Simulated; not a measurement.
# Tl2In2F4, a composed functional: a self-consistent calculation at fixed positions

Program: an electronic-structure code (development build), plane waves with its own PAW datasets. The cell is a known structure type with other elements put in, at an estimated volume. It was generated, and needn't be a real material.

## Input

Lengths are in Å, energies in eV and positions fractional. Keys for the starting density, mixing and convergence are left out.

```yaml
crystal:
  lattice:
    - [-3.633743, 3.633743, 3.07204]
    - [3.633743, -3.633743, 3.07204]
    - [3.633743, 3.633743, -3.07204]
  atoms:
    - { symbol: Tl, position: [0.25, 0.25, 0.0] }
    - { symbol: Tl, position: [0.75, 0.75, 0.0] }
    - { symbol: In, position: [0.75, 0.25, 0.5] }
    - { symbol: In, position: [0.25, 0.75, 0.5] }
    - { symbol: F, position: [0.6813, 0.1813, 0.8626] }
    - { symbol: F, position: [0.1813, 0.3187, 0.5] }
    - { symbol: F, position: [0.3187, 0.8187, 0.1374] }
    - { symbol: F, position: [0.8187, 0.6813, 0.5] }
kpoints:
  mp_grid: { grid: [2, 2, 2], shift: [0, 0, 0] }
magnetization:
  spin_polarized: false
scf:
  occupations: { method: fermi_dirac, width: 0.1061 }
hamiltonian:
  pseudopotentials: { kind: paw }
  xc:
    exchange: pbe
    correlation: pbe
    exx: { coeff: 0.155, omega: 0.279 }
basis:
  ecutwfc: 420
```

## Result

The hybrid ran on the mesh above. Its free energy and density were then corrected to a 4×4×4 mesh, by adding the change that a PBE run showed between the two meshes.

- Free energy: -37325.9031 eV per cell, -4665.7379 eV per atom (its zero depends on the PAW datasets)
- Valence electrons: 80
- k-points at the start of the run: 4
- Spin: not polarised

Electrons near each atom are the smooth valence density's integral over a sphere (radii in Å: Tl 1.40, In 1.40, F 0.96). The spheres may overlap, only waves up to 11 Å⁻¹ are summed, and the values aren't ionic charges.

| Atom | Electrons |
|---|---|
| Tl 1 | 11.15 |
| Tl 2 | 11.15 |
| In 3 | 11.30 |
| In 4 | 11.30 |
| F 5 | 6.67 |
| F 6 | 6.67 |
| F 7 | 6.67 |
| F 8 | 6.67 |

Long-wave Fourier components of the smooth valence density, as its integral over the cell times exp(-iG·r), in electrons:

| h k l | d, Å | Re | Im |
|---|---|---|---|
| 0 0 1 | 5.139 | -5.14 | 0.00 |
| 1 -1 0 | 5.139 | -5.14 | 0.00 |
| 1 -1 1 | 3.634 | 18.2 | 0.00 |
| 1 -1 -1 | 3.634 | 18.2 | 0.00 |
| 1 1 -1 | 3.072 | -6.93 | 0.00 |
| 0 1 1 | 2.873 | 14.9 | 0.00 |
| 0 1 -2 | 2.873 | -14.9 | 0.00 |
| 1 0 1 | 2.873 | -14.9 | 0.00 |
| 1 0 -2 | 2.873 | 14.9 | 0.00 |
| 1 -2 0 | 2.873 | -14.9 | 0.00 |
| 1 -2 1 | 2.873 | 14.9 | 0.00 |
| 2 -1 0 | 2.873 | 14.9 | 0.00 |
| 2 -1 -1 | 2.873 | -14.9 | 0.00 |
| 0 2 -1 | 2.637 | -2.06 | 0.00 |

This state isn't known to be the ground state.
